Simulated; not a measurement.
# Ca8Ni8Ge8H8, r2SCAN: a self-consistent calculation at fixed positions

Program: an electronic-structure code (development build), plane waves with its own PAW datasets. The cell is a crystal's, with a point defect. It was generated, and needn't be a real material.

## Input

Lengths are in Å, energies in eV and positions fractional. Keys for the starting density, mixing and convergence are left out.

```yaml
crystal:
  lattice:
    - [7.889443, -0.007812, 0.005991]
    - [-0.007812, 7.882627, -0.006278]
    - [3.950531, -0.009993, 7.680989]
  atoms:
    - { symbol: Ca, position: [0.040452, 0.135139, 0.154302] }
    - { symbol: Ca, position: [0.047395, 0.644554, 0.156655] }
    - { symbol: Ca, position: [0.557256, 0.135522, 0.146525] }
    - { symbol: Ca, position: [0.542481, 0.635507, 0.155607] }
    - { symbol: Ca, position: [0.449928, 0.371177, 0.845389] }
    - { symbol: Ca, position: [0.463624, 0.865579, 0.845651] }
    - { symbol: Ca, position: [0.951805, 0.385495, 0.851181] }
    - { symbol: Ca, position: [0.952297, 0.878535, 0.852197] }
    - { symbol: Ni, position: [0.124668, 0.127537, 0.51301] }
    - { symbol: Ni, position: [0.12668, 0.63638, 0.511769] }
    - { symbol: Ni, position: [0.627225, 0.128675, 0.498915] }
    - { symbol: Ni, position: [0.624383, 0.619987, 0.498454] }
    - { symbol: Ni, position: [0.379956, 0.376525, 0.503119] }
    - { symbol: Ni, position: [0.378313, 0.875575, 0.512179] }
    - { symbol: Ni, position: [0.875753, 0.372382, 0.490046] }
    - { symbol: Ge, position: [0.867248, 0.883399, 0.507987] }
    - { symbol: Ge, position: [0.289671, 0.122327, 0.668235] }
    - { symbol: Ge, position: [0.29626, 0.619316, 0.648281] }
    - { symbol: Ge, position: [0.79007, 0.129275, 0.66201] }
    - { symbol: Ge, position: [0.785465, 0.619624, 0.667452] }
    - { symbol: Ge, position: [0.214477, 0.380265, 0.332835] }
    - { symbol: Ge, position: [0.216747, 0.871888, 0.345531] }
    - { symbol: Ge, position: [0.721079, 0.373335, 0.337581] }
    - { symbol: Ni, position: [0.697948, 0.880369, 0.353324] }
    - { symbol: H, position: [0.384688, 0.125791, 0.003578] }
    - { symbol: H, position: [0.389643, 0.624876, 0.997832] }
    - { symbol: H, position: [0.87083, 0.120035, 0.998613] }
    - { symbol: H, position: [0.874167, 0.628867, 0.00137] }
    - { symbol: H, position: [0.121008, 0.378104, 0.000785] }
    - { symbol: H, position: [0.127311, 0.868493, 0.986731] }
    - { symbol: H, position: [0.628685, 0.372544, 0.990487] }
    - { symbol: H, position: [0.621316, 0.867619, 0.993649] }
kpoints:
  mp_grid: { grid: [3, 3, 3], shift: [0.5, 0.5, 0.0] }
magnetization:
  spin_polarized: false
scf:
  occupations: { method: fermi_dirac, width: 0.0157 }
  lower_state_search: "off"
hamiltonian:
  pseudopotentials: { kind: paw }
  xc: r2scan
basis:
  ecutwfc: 500
```

## Result

- Free energy: -95900.8155 eV per cell, -2996.9005 eV per atom (its zero depends on the PAW datasets)
- Energy extrapolated to zero smearing: -95900.8083 eV per cell
- Valence electrons: 344
- k-points at the start of the run: 14
- Spin: not polarised

Electrons near each atom are the smooth valence density's integral over a sphere (radii in Å: Ca 1.40, Ni 1.38, Ge 1.40, H 0.66). The spheres may overlap, only waves up to 11 Å⁻¹ are summed, and the values aren't ionic charges.

| Atom | Electrons |
|---|---|
| Ca 1 | 8.45 |
| Ca 2 | 8.46 |
| Ca 3 | 8.48 |
| Ca 4 | 8.48 |
| Ca 5 | 8.49 |
| Ca 6 | 8.51 |
| Ca 7 | 8.49 |
| Ca 8 | 8.51 |
| Ni 9 | 17.86 |
| Ni 10 | 18.02 |
| Ni 11 | 17.94 |
| Ni 12 | 17.89 |
| Ni 13 | 17.90 |
| Ni 14 | 17.95 |
| Ni 15 | 17.97 |
| Ge 16 | 13.38 |
| Ge 17 | 13.28 |
| Ge 18 | 13.49 |
| Ge 19 | 13.38 |
| Ge 20 | 13.26 |
| Ge 21 | 13.14 |
| Ge 22 | 13.28 |
| Ge 23 | 13.40 |
| Ni 24 | 17.85 |
| H 25 | 0.67 |
| H 26 | 0.68 |
| H 27 | 0.68 |
| H 28 | 0.68 |
| H 29 | 0.67 |
| H 30 | 0.68 |
| H 31 | 0.68 |
| H 32 | 0.68 |

Long-wave Fourier components of the smooth valence density, as the integral over the cell of the density times exp(-iG·r), in electrons:

| h k l | d, Å | Re | Im |
|---|---|---|---|
| 0 1 0 | 7.883 | -0.21 | -0.51 |
| 0 0 1 | 7.678 | -143 | 0.95 |
| 1 0 1 | 7.022 | 11.5 | 1.40 |
| 1 0 0 | 7.013 | -7.07 | 3.20 |
| 0 1 -1 | 5.504 | -0.32 | 0.51 |
| 0 1 1 | 5.496 | 1.43 | 0.45 |
| 1 -1 1 | 5.250 | 10.1 | -1.83 |
| 1 -1 0 | 5.242 | -4.88 | 6.73 |
| 1 1 0 | 5.237 | 0.25 | -3.14 |
| 1 1 1 | 5.237 | 0.33 | 5.12 |
| 1 0 2 | 4.297 | -15.1 | -4.60 |
| 1 0 -1 | 4.291 | 0.96 | -0.33 |
| 2 0 1 | 3.945 | 10.2 | 8.03 |
| 0 2 0 | 3.941 | -3.37 | 0.32 |

This state isn't known to be the ground state. Spin polarisation was switched off, and a magnetic state may lie much lower.
